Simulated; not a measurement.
# YOs2B2, a composed functional: a self-consistent calculation at fixed positions

Program: an electronic-structure code (development build), plane waves with its own PAW datasets. The cell is a known structure type with other elements put in, then strained and with its atoms displaced. It was generated, and needn't be a real material.

## Input

Lengths are in Å, energies in eV and positions fractional. Keys for the starting density, mixing and convergence are left out.

```yaml
crystal:
  lattice:
    - [0.102078, 3.821215, -0.056454]
    - [3.763849, 0.102078, 0.147141]
    - [1.76056, 2.027793, -4.598964]
  atoms:
    - { symbol: "Y", position: [0.997485, 0.987802, 0.005394] }
    - { symbol: Os, position: [0.744042, 0.253446, 0.507418] }
    - { symbol: Os, position: [0.277568, 0.738336, 0.50583] }
    - { symbol: B, position: [0.362058, 0.356347, 0.262438] }
    - { symbol: B, position: [0.6451, 0.621886, 0.745682] }
kpoints:
  mp_grid: { grid: [5, 5, 4], shift: [0.0, 0.0, 0.0] }
magnetization:
  spin_polarized: false
scf:
  occupations: { method: fermi_dirac }
  lower_state_search: "off"
hamiltonian:
  pseudopotentials: { kind: paw }
  xc:
    exchange: { pbe: { weight: 1.0, kappa: 0.886, mu: 0.1813 } }
    correlation: pbe
basis:
  ecutwfc: 420
```

## Result

- Free energy: -26793.0120 eV per cell, -5358.6024 eV per atom (its zero depends on the PAW datasets)
- Energy extrapolated to zero smearing: -26792.9661 eV per cell
- Valence electrons: 49
- k-points at the start of the run: 51
- Spin: not polarised

Electrons near each atom are the smooth valence density's integral over a sphere (radii in Å: Y 1.40, Os 1.40, B 1.15). The spheres may overlap, only waves up to 11 Å⁻¹ are summed, and the values aren't ionic charges.

| Atom | Electrons |
|---|---|
| Y 1 | 9.07 |
| Os 2 | 15.39 |
| Os 3 | 15.38 |
| B 4 | 3.02 |
| B 5 | 3.07 |

Long-wave Fourier components of the smooth valence density, as its integral over the cell times exp(-iG·r), in electrons:

| h k l | d, Å | Re | Im |
|---|---|---|---|
| 0 0 1 | 4.632 | -17.4 | 0.78 |
| 0 1 0 | 3.575 | 2.98 | 0.30 |
| 1 0 1 | 3.569 | 5.88 | -0.22 |
| 1 0 0 | 3.489 | 1.88 | 0.30 |
| 0 1 1 | 3.387 | 4.80 | 0.14 |
| 1 1 1 | 2.752 | -9.33 | 1.74 |
| 1 -1 0 | 2.604 | -8.68 | 0.97 |
| 0 1 -1 | 2.480 | 6.20 | 0.64 |
| 1 0 2 | 2.439 | 3.96 | -0.10 |
| 1 1 0 | 2.402 | 17.4 | -0.25 |
| 1 0 -1 | 2.364 | 6.67 | 0.15 |
| 1 -1 1 | 2.347 | 16.8 | -2.14 |
| 1 1 2 | 2.332 | 16.8 | -1.56 |
| 0 0 2 | 2.316 | 14.9 | -1.25 |

This state isn't known to be the ground state.
